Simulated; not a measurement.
# Zr2Ga2Ni4BaAlGeH, a composed functional: a self-consistent calculation at fixed positions

Program: an electronic-structure code (development build), plane waves with its own PAW datasets. The cell is a stack of two films. It was generated, and needn't be a real material.

## Input

Lengths are in Å, energies in eV and positions fractional. Keys for the starting density, mixing and convergence are left out.

```yaml
crystal:
  lattice:
    - [4.403794, -0.007061, 0.029357]
    - [2.208011, -3.833767, -0.0268]
    - [0.089798, 0.146503, 13.702197]
  atoms:
    - { symbol: Zr, position: [0.139829, 0.049039, 0.029994], spin: 0.0 }
    - { symbol: Zr, position: [0.461405, 0.353737, 0.291431], spin: 0.0 }
    - { symbol: Ga, position: [0.873147, 0.637372, 0.165766], spin: 0.0 }
    - { symbol: Ga, position: [0.163339, 0.999087, 0.435272], spin: 0.0 }
    - { symbol: Ni, position: [0.168339, 0.986665, 0.229667], spin: 2.0 }
    - { symbol: Ni, position: [0.51313, 0.345805, 0.489765], spin: 2.0 }
    - { symbol: Ni, position: [0.48607, 0.352435, 0.096251], spin: 2.0 }
    - { symbol: Ni, position: [0.834714, 0.722672, 0.367703], spin: 2.0 }
    - { symbol: Ba, position: [0.569025, 0.474093, 0.681885], spin: 0.0 }
    - { symbol: Al, position: [0.217331, 0.156039, 0.88922], spin: 0.0 }
    - { symbol: Ge, position: [0.908225, 0.79474, 0.860394], spin: 0.0 }
    - { symbol: H, position: [0.251208, 0.138456, 0.632355], spin: 0.0 }
kpoints:
  mp_grid: { grid: [5, 5, 2], shift: [0.0, 0.0, 0.5] }
magnetization:
  spin_polarized: true
scf:
  occupations: { method: cold, width: 0.0683 }
hamiltonian:
  pseudopotentials: { kind: paw }
  xc: { exchange: rpw86, correlation: vwn5 }
basis:
  ecutwfc: 420
```

## Result

- Free energy: -50834.7044 eV per cell, -4236.2254 eV per atom (its zero depends on the PAW datasets)
- Energy extrapolated to zero smearing: -50834.7042 eV per cell
- Valence electrons: 150
- k-points at the start of the run: 25
- Spin: collinear, with every site's spin moment under 0.01 μB

Electrons near each atom are the smooth valence density's integral over a sphere (radii in Å: Zr 1.40, Ga 1.40, Ni 1.38, Ba 1.40, Al 1.40, Ge 1.40, H 0.66). The spheres may overlap, only waves up to 11 Å⁻¹ are summed, and the values aren't ionic charges.

| Atom | Electrons |
|---|---|
| Zr 1 | 10.38 |
| Zr 2 | 10.14 |
| Ga 3 | 12.13 |
| Ga 4 | 12.00 |
| Ni 5 | 17.71 |
| Ni 6 | 17.47 |
| Ni 7 | 17.70 |
| Ni 8 | 17.58 |
| Ba 9 | 7.40 |
| Al 10 | 2.77 |
| Ge 11 | 13.05 |
| H 12 | 0.67 |

Long-wave Fourier components of the smooth valence density, as its integral over the cell times exp(-iG·r), in electrons:

| h k l | d, Å | Re | Im |
|---|---|---|---|
| 0 0 1 | 13.699 | -3.37 | -49.6 |
| 0 0 2 | 6.849 | 0.78 | 6.45 |
| 0 0 3 | 4.566 | -18.6 | -16.3 |
| 0 1 0 | 3.830 | 0.51 | -0.70 |
| 1 1 0 | 3.823 | 12.8 | 17.0 |
| 1 0 0 | 3.812 | 0.01 | -3.26 |
| 0 1 -1 | 3.709 | 5.21 | 6.33 |
| 1 0 1 | 3.694 | 2.40 | -5.80 |
| 1 1 1 | 3.683 | -8.34 | 1.47 |
| 1 1 -1 | 3.682 | -0.51 | -0.29 |
| 0 1 1 | 3.668 | 2.91 | -1.08 |
| 1 0 -1 | 3.651 | 20.3 | -0.92 |
| 0 0 4 | 3.425 | -7.56 | 7.04 |
| 0 1 -2 | 3.374 | 21.9 | -35.6 |

This state isn't known to be the ground state.
